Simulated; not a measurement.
# F4Cl4Sn4, PBEsol: a self-consistent calculation at fixed positions

Program: an electronic-structure code (development build), plane waves with its own PAW datasets. The cell is a crystal's, with a point defect. It was generated, and needn't be a real material.

## Input

Lengths are in Å, energies in eV and positions fractional. Keys for the starting density, mixing and convergence are left out.

```yaml
crystal:
  lattice:
    - [6.106556, -0.044706, -0.065638]
    - [-0.031855, 4.478084, -0.077154]
    - [-0.108604, -0.17916, 10.190176]
  atoms:
    - { symbol: F, position: [0.397011, 0.254679, 0.51355] }
    - { symbol: F, position: [0.097381, 0.716861, 0.015451] }
    - { symbol: Cl, position: [0.888873, 0.218903, 0.984463] }
    - { symbol: F, position: [0.611872, 0.746765, 0.477975] }
    - { symbol: Cl, position: [0.404448, 0.255165, 0.863914] }
    - { symbol: Cl, position: [0.070432, 0.759215, 0.360139] }
    - { symbol: F, position: [0.880368, 0.261425, 0.621457] }
    - { symbol: Cl, position: [0.600005, 0.761927, 0.139749] }
    - { symbol: Sn, position: [0.242446, 0.249885, 0.081833] }
    - { symbol: Sn, position: [0.275898, 0.761564, 0.582602] }
    - { symbol: Sn, position: [0.695666, 0.239454, 0.399295] }
    - { symbol: Sn, position: [0.784564, 0.761299, 0.904274] }
kpoints:
  mp_grid: { grid: [3, 4, 2], shift: [0.5, 0.5, 0.0] }
magnetization:
  spin_polarized: false
scf:
  occupations: { method: cold, width: 0.2211 }
  lower_state_search: "off"
hamiltonian:
  pseudopotentials: { kind: paw }
  xc: pbesol
basis:
  ecutwfc: 420
```

## Result

- Free energy: -31249.6542 eV per cell, -2604.1379 eV per atom (its zero depends on the PAW datasets)
- Energy extrapolated to zero smearing: -31249.6542 eV per cell
- Valence electrons: 112
- k-points at the start of the run: 12
- Spin: not polarised

Electrons near each atom are the smooth valence density's integral over a sphere (radii in Å: F 0.96, Cl 1.28, Sn 1.40). The spheres may overlap, only waves up to 11 Å⁻¹ are summed, and the values aren't ionic charges.

| Atom | Electrons |
|---|---|
| F 1 | 6.67 |
| F 2 | 6.68 |
| Cl 3 | 6.48 |
| F 4 | 6.65 |
| Cl 5 | 6.21 |
| Cl 6 | 6.16 |
| F 7 | 6.58 |
| Cl 8 | 6.17 |
| Sn 9 | 12.13 |
| Sn 10 | 11.89 |
| Sn 11 | 11.89 |
| Sn 12 | 12.22 |

Long-wave Fourier components of the smooth valence density, as the integral over the cell of the density times exp(-iG·r), in electrons:

| h k l | d, Å | Re | Im |
|---|---|---|---|
| 0 0 1 | 10.184 | -0.67 | -1.07 |
| 1 0 0 | 6.105 | -2.58 | 1.72 |
| 1 0 -1 | 5.287 | 13.8 | -3.79 |
| 1 0 1 | 5.187 | 13.9 | 0.18 |
| 0 0 2 | 5.092 | 40.2 | 1.22 |
| 0 1 0 | 4.476 | 1.60 | -0.11 |
| 0 1 -1 | 4.151 | 3.20 | 1.91 |
| 0 1 1 | 4.045 | -3.83 | 1.22 |
| 1 0 -2 | 3.953 | 24.7 | -2.32 |
| 1 0 2 | 3.869 | -26.4 | -4.99 |
| 1 -1 0 | 3.636 | 0.46 | -2.78 |
| 1 1 0 | 3.584 | -1.48 | 6.04 |
| 1 -1 1 | 3.441 | 22.1 | -0.33 |
| 1 1 -1 | 3.425 | -25.8 | 3.72 |

This state isn't known to be the ground state.
